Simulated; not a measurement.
# La2In4As4, PBE with spin-orbit coupling: a self-consistent calculation at fixed positions

Program: an electronic-structure code (development build), plane waves with its own PAW datasets. The cell is a known structure type with other elements put in, at an estimated volume. It was generated, and needn't be a real material.

## Input

Lengths are in Å, energies in eV and positions fractional. Keys for the starting density, mixing and convergence are left out.

```yaml
crystal:
  lattice:
    - [4.140426, 0.0, 0.0]
    - [-2.070213, 3.585715, 0.0]
    - [0.0, 0.0, 17.607266]
  atoms:
    - { symbol: La, position: [0.0, 0.0, 0.5] }
    - { symbol: La, position: [0.0, 0.0, 0.0] }
    - { symbol: In, position: [0.6667, 0.3333, 0.32729] }
    - { symbol: In, position: [0.3334, 0.6667, 0.82729] }
    - { symbol: In, position: [0.6667, 0.3333, 0.17271] }
    - { symbol: In, position: [0.3333, 0.6666, 0.67271] }
    - { symbol: As, position: [0.3333, 0.6667, 0.39253] }
    - { symbol: As, position: [0.6666, 0.3333, 0.89253] }
    - { symbol: As, position: [0.3333, 0.6667, 0.10747] }
    - { symbol: As, position: [0.6667, 0.3334, 0.60747] }
kpoints:
  mp_grid: { grid: [5, 5, 1], shift: [0.0, 0.0, 0.5] }
magnetization:
  noncollinear: true
  spin_orbit: true
scf:
  occupations: { method: methfessel_paxton, width: 0.0357 }
hamiltonian:
  pseudopotentials: { kind: paw_fr }
  xc: pbe
basis:
  ecutwfc: 420
```

## Result

- Free energy: -54340.0826 eV per cell, -5434.0083 eV per atom (its zero depends on the PAW datasets)
- Energy extrapolated to zero smearing: -54340.0808 eV per cell
- Valence electrons: 134
- k-points at the start of the run: 9
- Spin: spinor wavefunctions, with every site's spin moment under 0.01 μB

Electrons near each atom are the smooth valence density's integral over a sphere (radii in Å: La 1.40, In 1.40, As 1.40). The spheres may overlap, only waves up to 11 Å⁻¹ are summed, and the values aren't ionic charges.

| Atom | Electrons |
|---|---|
| La 1 | 8.29 |
| La 2 | 8.29 |
| In 3 | 11.56 |
| In 4 | 11.56 |
| In 5 | 11.56 |
| In 6 | 11.56 |
| As 7 | 14.25 |
| As 8 | 14.25 |
| As 9 | 14.25 |
| As 10 | 14.25 |

Long-wave Fourier components of the smooth valence density, as its integral over the cell times exp(-iG·r), in electrons:

| h k l | d, Å | Re | Im |
|---|---|---|---|
| 0 0 2 | 8.804 | 4.44 | 0.00 |
| 0 0 4 | 4.402 | -45.3 | 0.00 |
| 0 1 0 | 3.586 | -29.4 | 0.00 |
| 1 0 0 | 3.586 | -29.4 | 0.00 |
| 1 -1 0 | 3.586 | -29.5 | 0.00 |
| 0 1 1 | 3.514 | -2.13 | -0.01 |
| 0 1 -1 | 3.514 | 2.15 | 0.01 |
| 1 0 1 | 3.514 | 2.13 | -0.01 |
| 1 0 -1 | 3.514 | -2.15 | 0.01 |
| 1 -1 1 | 3.514 | -2.14 | 0.02 |
| 1 -1 -1 | 3.514 | 2.14 | -0.02 |
| 0 1 2 | 3.321 | 14.0 | 0.01 |
| 0 1 -2 | 3.321 | 14.0 | -0.01 |
| 1 0 2 | 3.321 | 14.0 | -0.01 |

A later search on this cell and these settings reached a state 3.7 meV per atom lower, so the state above isn't the ground state.
